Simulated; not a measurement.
# NaAg3, r2SCAN: a self-consistent calculation at fixed positions

Program: an electronic-structure code (development build), plane waves with its own PAW datasets. The cell is a known structure type with other elements put in, at an estimated volume. It was generated, and needn't be a real material.

## Input

Lengths are in Å, energies in eV and positions fractional. Keys for the starting density, mixing and convergence are left out.

```yaml
crystal:
  lattice:
    - [4.64876, 0.0, 0.0]
    - [0.0, 2.877344, 0.0]
    - [0.0, 0.0, 5.037042]
  atoms:
    - { symbol: Na, position: [0.0, 0.0, 0.0] }
    - { symbol: Ag, position: [0.5, 0.5, 0.17] }
    - { symbol: Ag, position: [0.0, 0.5, 0.5] }
    - { symbol: Ag, position: [0.5, 0.0, 0.65] }
kpoints:
  mp_grid: { grid: [4, 6, 4], shift: [0.5, 0.5, 0.0] }
magnetization:
  spin_polarized: false
scf:
  occupations: { method: fermi_dirac, width: 0.0307 }
  lower_state_search: "off"
hamiltonian:
  pseudopotentials: { kind: paw }
  xc: r2scan
basis:
  ecutwfc: 500
```

## Result

- Free energy: -24300.2444 eV per cell, -6075.0611 eV per atom (its zero depends on the PAW datasets)
- Energy extrapolated to zero smearing: -24300.2405 eV per cell
- Valence electrons: 66
- k-points at the start of the run: 18
- Spin: not polarised

Electrons near each atom are the smooth valence density's integral over a sphere (radii in Å: Na 1.40, Ag 1.40). The spheres may overlap, only waves up to 11 Å⁻¹ are summed, and the values aren't ionic charges.

| Atom | Electrons |
|---|---|
| Na 1 | 8.54 |
| Ag 2 | 18.16 |
| Ag 3 | 18.17 |
| Ag 4 | 18.16 |

Long-wave Fourier components of the smooth valence density, as its integral over the cell times exp(-iG·r), in electrons:

| h k l | d, Å | Re | Im |
|---|---|---|---|
| 0 0 1 | 5.037 | -10.1 | -1.08 |
| 1 0 0 | 4.649 | -8.21 | 0.00 |
| 1 0 1 | 3.416 | -5.36 | 0.91 |
| 1 0 -1 | 3.416 | -5.36 | -0.91 |
| 0 1 0 | 2.877 | -5.68 | 0.00 |
| 0 0 2 | 2.518 | 7.82 | -19.6 |
| 0 1 1 | 2.498 | 5.38 | 18.2 |
| 0 1 -1 | 2.498 | 5.38 | -18.2 |
| 1 1 0 | 2.447 | -4.53 | 0.00 |
| 1 -1 0 | 2.447 | -4.53 | 0.00 |
| 2 0 0 | 2.324 | 36.0 | 0.00 |
| 1 0 2 | 2.214 | 23.2 | 17.1 |
| 1 0 -2 | 2.214 | 23.2 | -17.1 |
| 1 1 1 | 2.201 | 25.2 | -15.9 |

This state isn't known to be the ground state.
